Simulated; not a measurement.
# Nd4Ni2O8, PBE: a self-consistent calculation at fixed positions

Program: an electronic-structure code (development build), plane waves with its own PAW datasets. The cell is strained, with displaced atoms. It was generated, and needn't be a real material.

## Input

Lengths are in Å, energies in eV and positions fractional. Keys for the starting density, mixing and convergence are left out.

```yaml
crystal:
  lattice:
    - [-5.319712, 0.002056, 0.001004]
    - [0.002134, -5.522226, 0.003857]
    - [2.658726, -0.005211, 5.98125]
  atoms:
    - { symbol: Nd, position: [0.378123, 0.007097, 0.736889] }
    - { symbol: Nd, position: [0.868952, 0.467592, 0.737089] }
    - { symbol: Nd, position: [0.627815, 0.975774, 0.260523] }
    - { symbol: Nd, position: [0.142885, 0.492314, 0.284942] }
    - { symbol: Ni, position: [0.975152, 0.012097, 0.990042] }
    - { symbol: Ni, position: [0.526034, 0.486374, 0.994191] }
    - { symbol: O, position: [0.753968, 0.740605, 0.975795] }
    - { symbol: O, position: [0.7285, 0.258729, 0.010842] }
    - { symbol: O, position: [0.232432, 0.248152, 0.033419] }
    - { symbol: O, position: [0.248386, 0.774568, 0.970273] }
    - { symbol: O, position: [0.180569, 0.928632, 0.349726] }
    - { symbol: O, position: [0.66519, 0.576074, 0.351556] }
    - { symbol: O, position: [0.818859, 0.055123, 0.615946] }
    - { symbol: O, position: [0.32411, 0.415987, 0.619135] }
kpoints:
  mp_grid: { grid: [4, 3, 3], shift: [0.0, 0.0, 0.5] }
magnetization:
  spin_polarized: false
scf:
  occupations: { method: fermi_dirac }
  lower_state_search: "off"
hamiltonian:
  pseudopotentials: { kind: paw }
  xc: pbe
basis:
  ecutwfc: 420
```

## Result

- Free energy: -45550.1382 eV per cell, -3253.5813 eV per atom (its zero depends on the PAW datasets)
- Energy extrapolated to zero smearing: -45549.1160 eV per cell
- Valence electrons: 140
- k-points at the start of the run: 19
- Spin: not polarised

Electrons near each atom are the smooth valence density's integral over a sphere (radii in Å: Nd 1.40, Ni 1.38, O 0.95). The spheres may overlap, only waves up to 11 Å⁻¹ are summed, and the values aren't ionic charges.

| Atom | Electrons |
|---|---|
| Nd 1 | 11.65 |
| Nd 2 | 11.59 |
| Nd 3 | 11.70 |
| Nd 4 | 11.74 |
| Ni 5 | 18.54 |
| Ni 6 | 18.84 |
| O 7 | 5.75 |
| O 8 | 5.91 |
| O 9 | 5.75 |
| O 10 | 5.69 |
| O 11 | 5.60 |
| O 12 | 5.63 |
| O 13 | 5.64 |
| O 14 | 5.70 |

Long-wave Fourier components of the smooth valence density, as its integral over the cell times exp(-iG·r), in electrons:

| h k l | d, Å | Re | Im |
|---|---|---|---|
| 0 0 1 | 5.982 | 35.3 | 0.65 |
| 0 1 0 | 5.522 | 0.95 | -3.92 |
| 1 0 0 | 4.862 | -1.70 | 4.64 |
| 1 0 -1 | 4.860 | 1.48 | 5.31 |
| 0 1 1 | 4.060 | 8.05 | -1.14 |
| 0 1 -1 | 4.055 | -5.64 | -2.55 |
| 1 -1 -1 | 3.651 | 12.5 | -1.55 |
| 1 -1 0 | 3.649 | 15.7 | 0.76 |
| 1 1 0 | 3.649 | 14.4 | -1.97 |
| 1 1 -1 | 3.646 | 16.0 | -5.67 |
| 1 0 1 | 3.191 | -1.78 | 6.15 |
| 1 0 -2 | 3.190 | 0.67 | 3.17 |
| 0 0 2 | 2.991 | 16.8 | 4.45 |
| 1 -1 -2 | 2.764 | 30.3 | -0.55 |

This state isn't known to be the ground state.
